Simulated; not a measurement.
# Au5Cu, r2SCAN +U: a self-consistent calculation at fixed positions

Program: an electronic-structure code (development build), plane waves with its own PAW datasets. The cell is a crystal's, with a point defect. It was generated, and needn't be a real material.

## Input

Lengths are in Å, energies in eV and positions fractional. Keys for the starting density, mixing and convergence are left out.

```yaml
crystal:
  lattice:
    - [3.808915, 0.008783, -0.009864]
    - [-1.896851, 3.351662, 0.008457]
    - [-0.016817, 0.006939, 6.570506]
  atoms:
    - { symbol: Au, position: [0.012399, 0.019272, 0.246881] }
    - { symbol: Au, position: [0.001371, 0.997712, 0.747446] }
    - { symbol: Au, position: [0.65537, 0.337145, 0.007024] }
    - { symbol: Au, position: [0.354213, 0.688074, 0.242236] }
    - { symbol: Au, position: [0.339026, 0.677954, 0.75433] }
    - { symbol: Cu, position: [0.678396, 0.350334, 0.505785] }
kpoints:
  mp_grid: { grid: [5, 5, 3], shift: [0.5, 0.5, 0.0] }
magnetization:
  spin_polarized: false
scf:
  occupations: { method: gaussian, width: 0.0332 }
  lower_state_search: "off"
hamiltonian:
  pseudopotentials: { kind: paw }
  xc: r2scan
  hubbard:
    projectors: all-electron-ortho-atomic
    sites: [{ species: Cu, l: d, u_eff: 5.15 }]
basis:
  ecutwfc: 500
```

## Result

- Free energy: -72436.7712 eV per cell, -12072.7952 eV per atom (its zero depends on the PAW datasets)
- Energy extrapolated to zero smearing: -72436.7710 eV per cell
- Valence electrons: 114
- k-points at the start of the run: 38
- Spin: not polarised

Electrons near each atom are the smooth valence density's integral over a sphere (radii in Å: Au 1.40, Cu 1.40). The spheres may overlap, only waves up to 11 Å⁻¹ are summed, and the values aren't ionic charges.

| Atom | Electrons |
|---|---|
| Au 1 | 19.08 |
| Au 2 | 19.09 |
| Au 3 | 18.25 |
| Au 4 | 19.09 |
| Au 5 | 19.09 |
| Cu 6 | 18.66 |

Eigenvalues of the Hubbard occupation matrices (for one spin):

- Cu 6 3d: 0.98 0.98 0.99 0.99 1.00

Long-wave Fourier components of the smooth valence density, as its integral over the cell times exp(-iG·r), in electrons:

| h k l | d, Å | Re | Im |
|---|---|---|---|
| 0 0 1 | 6.570 | 0.50 | -0.09 |
| 0 1 0 | 3.356 | -0.62 | -1.28 |
| 1 0 0 | 3.319 | -2.85 | 2.30 |
| 1 -1 0 | 3.306 | -0.18 | -2.98 |
| 0 0 2 | 3.285 | -22.6 | -3.67 |
| 0 1 1 | 2.991 | 0.90 | 1.94 |
| 0 1 -1 | 2.986 | 3.50 | 3.23 |
| 1 0 -1 | 2.967 | -0.44 | -5.21 |
| 1 -1 -1 | 2.960 | 0.67 | 3.39 |
| 1 0 1 | 2.958 | -0.87 | -3.22 |
| 1 -1 1 | 2.947 | 2.57 | 2.71 |
| 0 1 2 | 2.350 | -23.9 | -33.0 |
| 0 1 -2 | 2.345 | -21.7 | -33.8 |
| 1 0 -2 | 2.339 | -19.4 | 33.8 |

This state isn't known to be the ground state.
